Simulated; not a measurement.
# Te4Au2Cl2Ge, r2SCAN: a self-consistent calculation at fixed positions

Program: an electronic-structure code (development build), plane waves with its own PAW datasets. The cell is a crystal's, with a point defect. It was generated, and needn't be a real material.

## Input

Lengths are in Å, energies in eV and positions fractional. Keys for the starting density, mixing and convergence are left out.

```yaml
crystal:
  lattice:
    - [4.011405, -0.05215, -0.001979]
    - [2.082676, -5.901381, 0.015565]
    - [0.004319, 0.024477, -8.785438]
  atoms:
    - { symbol: Te, position: [0.654661, 0.741678, 0.974734] }
    - { symbol: Te, position: [0.443791, 0.195362, 0.445234] }
    - { symbol: Te, position: [0.394201, 0.262081, 0.037772] }
    - { symbol: Te, position: [0.596531, 0.74367, 0.535091] }
    - { symbol: Au, position: [0.091001, 0.806825, 0.74598] }
    - { symbol: Au, position: [0.951353, 0.177717, 0.260177] }
    - { symbol: Cl, position: [0.774604, 0.315841, 0.759425] }
    - { symbol: Cl, position: [0.106798, 0.723894, 0.246334] }
    - { symbol: Ge, position: [0.998324, 0.932504, 0.484743] }
kpoints:
  mp_grid: { grid: [5, 3, 2], shift: [0.0, 0.0, 0.0] }
magnetization:
  spin_polarized: false
scf:
  occupations: { method: fermi_dirac }
  lower_state_search: "off"
hamiltonian:
  pseudopotentials: { kind: paw }
  xc: r2scan
basis:
  ecutwfc: 500
```

## Result

- Free energy: -60770.8873 eV per cell, -6752.3208 eV per atom (its zero depends on the PAW datasets)
- Energy extrapolated to zero smearing: -60770.8151 eV per cell
- Valence electrons: 130
- k-points at the start of the run: 16
- Spin: not polarised

Electrons near each atom are the smooth valence density's integral over a sphere (radii in Å: Te 1.40, Au 1.40, Cl 1.28, Ge 1.40). The spheres may overlap, only waves up to 11 Å⁻¹ are summed, and the values aren't ionic charges.

| Atom | Electrons |
|---|---|
| Te 1 | 13.95 |
| Te 2 | 14.45 |
| Te 3 | 13.94 |
| Te 4 | 14.46 |
| Au 5 | 17.95 |
| Au 6 | 18.09 |
| Cl 7 | 6.17 |
| Cl 8 | 6.27 |
| Ge 9 | 14.02 |

Long-wave Fourier components of the smooth valence density, as its integral over the cell times exp(-iG·r), in electrons:

| h k l | d, Å | Re | Im |
|---|---|---|---|
| 0 0 1 | 8.785 | -13.5 | -4.07 |
| 0 1 0 | 5.874 | 23.3 | 6.88 |
| 0 1 -1 | 4.896 | 13.1 | -0.27 |
| 0 1 1 | 4.870 | -46.1 | -10.5 |
| 0 0 2 | 4.393 | 13.6 | 4.46 |
| 1 1 0 | 3.826 | 8.47 | 5.98 |
| 1 0 0 | 3.765 | 5.31 | 3.27 |
| 0 1 -2 | 3.527 | -2.09 | 1.12 |
| 1 1 -1 | 3.509 | -8.77 | -3.98 |
| 0 1 2 | 3.508 | 7.28 | 10.7 |
| 1 1 1 | 3.507 | -15.5 | 2.43 |
| 1 0 1 | 3.465 | -8.47 | -2.76 |
| 1 0 -1 | 3.457 | -6.35 | 2.40 |
| 0 2 0 | 2.937 | -49.4 | 0.97 |

This state isn't known to be the ground state.
